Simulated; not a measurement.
# Ni6Si2B, PBE: a self-consistent calculation at fixed positions

Program: an electronic-structure code (development build), plane waves with its own PAW datasets. The cell is a crystal's, with a point defect. It was generated, and needn't be a real material.

## Input

Lengths are in Å, energies in eV and positions fractional. Keys for the starting density, mixing and convergence are left out.

```yaml
crystal:
  lattice:
    - [6.237096, -0.01173, 0.115385]
    - [-3.128706, 5.386722, -0.06715]
    - [0.054716, -0.005179, 3.031942]
  atoms:
    - { symbol: Ni, position: [0.026235, 0.023847, 0.466578] }
    - { symbol: Si, position: [0.354544, 0.714024, 0.072171] }
    - { symbol: Si, position: [0.637451, 0.337572, 0.071225] }
    - { symbol: B, position: [0.63678, 0.998847, 0.592053] }
    - { symbol: Ni, position: [0.411517, 0.369889, 0.492125] }
    - { symbol: Ni, position: [0.008739, 0.633198, 0.387087] }
    - { symbol: Ni, position: [0.225914, 0.971976, 0.92838] }
    - { symbol: Ni, position: [0.749208, 0.709153, 0.944616] }
    - { symbol: Ni, position: [0.980599, 0.252028, 0.988303] }
kpoints:
  mp_grid: { grid: [4, 4, 6], shift: [0.0, 0.5, 0.5] }
magnetization:
  spin_polarized: false
scf:
  occupations: { method: methfessel_paxton, width: 0.0324 }
  lower_state_search: "off"
hamiltonian:
  pseudopotentials: { kind: paw }
  xc: pbe
basis:
  ecutwfc: 420
```

## Result

- Free energy: -36462.5121 eV per cell, -4051.3902 eV per atom (its zero depends on the PAW datasets)
- Energy extrapolated to zero smearing: -36462.5119 eV per cell
- Valence electrons: 119
- k-points at the start of the run: 48
- Spin: not polarised

Electrons near each atom are the smooth valence density's integral over a sphere (radii in Å: Ni 1.38, Si 1.40, B 1.15). The spheres may overlap, only waves up to 11 Å⁻¹ are summed, and the values aren't ionic charges.

| Atom | Electrons |
|---|---|
| Ni 1 | 18.70 |
| Si 2 | 3.73 |
| Si 3 | 4.30 |
| B 4 | 2.47 |
| Ni 5 | 18.15 |
| Ni 6 | 18.15 |
| Ni 7 | 18.50 |
| Ni 8 | 18.12 |
| Ni 9 | 17.89 |

Long-wave Fourier components of the smooth valence density, as its integral over the cell times exp(-iG·r), in electrons:

| h k l | d, Å | Re | Im |
|---|---|---|---|
| 1 -1 0 | 5.403 | 29.8 | -19.0 |
| 1 0 0 | 5.386 | 32.3 | -8.35 |
| 0 1 0 | 5.381 | 6.06 | 0.45 |
| 2 -1 0 | 3.117 | -21.9 | 8.63 |
| 1 -2 0 | 3.114 | -15.4 | 2.19 |
| 1 1 0 | 3.104 | 1.09 | -9.69 |
| 0 0 1 | 3.030 | 2.27 | -1.17 |
| 2 -2 0 | 2.701 | 9.20 | -4.45 |
| 2 0 0 | 2.693 | 17.6 | 3.95 |
| 0 2 0 | 2.690 | -1.79 | -4.92 |
| 1 -1 1 | 2.682 | -9.33 | 14.2 |
| 1 0 1 | 2.675 | 2.27 | 2.22 |
| 0 1 -1 | 2.644 | 8.47 | -3.60 |
| 0 1 1 | 2.637 | 10.7 | 13.5 |

This state isn't known to be the ground state.
